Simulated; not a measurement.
# SbMn2Na3O6, PBEsol with spin-orbit coupling: a self-consistent calculation at fixed positions

Program: an electronic-structure code (development build), plane waves with its own PAW datasets. The cell is strained, with displaced atoms. It was generated, and needn't be a real material.

## Input

Lengths are in Å, energies in eV and positions fractional. Keys for the starting density, mixing and convergence are left out.

```yaml
crystal:
  lattice:
    - [2.770641, 4.940746, -0.123154]
    - [2.813254, -4.965412, 0.048866]
    - [1.962802, 0.0896, -5.520984]
  atoms:
    - { symbol: Sb, position: [0.990853, 0.993878, 0.011434] }
    - { symbol: Mn, position: [0.675624, 0.330352, 0.99833] }
    - { symbol: Mn, position: [0.325183, 0.660467, 0.998551] }
    - { symbol: Na, position: [0.507882, 0.493933, 0.49612] }
    - { symbol: Na, position: [0.832476, 0.160782, 0.504951] }
    - { symbol: Na, position: [0.163374, 0.829002, 0.494343] }
    - { symbol: O, position: [0.630124, 0.931793, 0.20901] }
    - { symbol: O, position: [0.051215, 0.366816, 0.788104] }
    - { symbol: O, position: [0.378989, 0.056599, 0.790152] }
    - { symbol: O, position: [0.938088, 0.619687, 0.215297] }
    - { symbol: O, position: [0.759798, 0.769325, 0.81153] }
    - { symbol: O, position: [0.23075, 0.227648, 0.211867] }
kpoints:
  mp_grid: { grid: [4, 4, 4], shift: [0.5, 0.0, 0.5] }
magnetization:
  noncollinear: true
  spin_orbit: true
scf:
  occupations: { method: fermi_dirac }
hamiltonian:
  pseudopotentials: { kind: paw_fr }
  xc: pbesol
basis:
  ecutwfc: 420
```

## Result

- Free energy: -21939.0993 eV per cell, -1828.2583 eV per atom (its zero depends on the PAW datasets)
- Energy extrapolated to zero smearing: -21938.9007 eV per cell
- Valence electrons: 108
- k-points at the start of the run: 32
- Spin: spinor wavefunctions, with every site's spin moment under 0.01 μB

Electrons near each atom are the smooth valence density's integral over a sphere (radii in Å: Sb 1.40, Mn 1.40, Na 1.40, O 0.95). The spheres may overlap, only waves up to 11 Å⁻¹ are summed, and the values aren't ionic charges.

| Atom | Electrons |
|---|---|
| Sb 1 | 13.63 |
| Mn 2 | 14.13 |
| Mn 3 | 14.15 |
| Na 4 | 8.36 |
| Na 5 | 8.41 |
| Na 6 | 8.38 |
| O 7 | 5.64 |
| O 8 | 5.57 |
| O 9 | 5.56 |
| O 10 | 5.59 |
| O 11 | 5.62 |
| O 12 | 5.60 |

Long-wave Fourier components of the smooth valence density, as its integral over the cell times exp(-iG·r), in electrons:

| h k l | d, Å | Re | Im |
|---|---|---|---|
| 0 0 1 | 5.492 | 23.4 | -1.11 |
| 1 -1 0 | 4.951 | 0.40 | 0.64 |
| 0 1 0 | 4.668 | 2.54 | 0.07 |
| 1 0 0 | 4.590 | 3.61 | 1.74 |
| 1 0 1 | 4.259 | 0.81 | -0.14 |
| 0 1 1 | 4.220 | 1.35 | 0.43 |
| 1 -1 1 | 3.744 | -1.97 | -0.39 |
| 1 -1 -1 | 3.614 | -0.54 | 3.04 |
| 0 1 -1 | 3.132 | -2.35 | 0.97 |
| 1 0 -1 | 3.070 | -0.56 | 1.80 |
| 1 -2 0 | 2.818 | 7.15 | 0.31 |
| 1 0 2 | 2.783 | -3.17 | -0.36 |
| 2 -1 0 | 2.767 | 5.14 | 1.21 |
| 1 1 1 | 2.766 | 7.15 | 0.51 |

A later search on this cell and these settings reached a state 378 meV per atom lower, so the state above isn't the ground state.
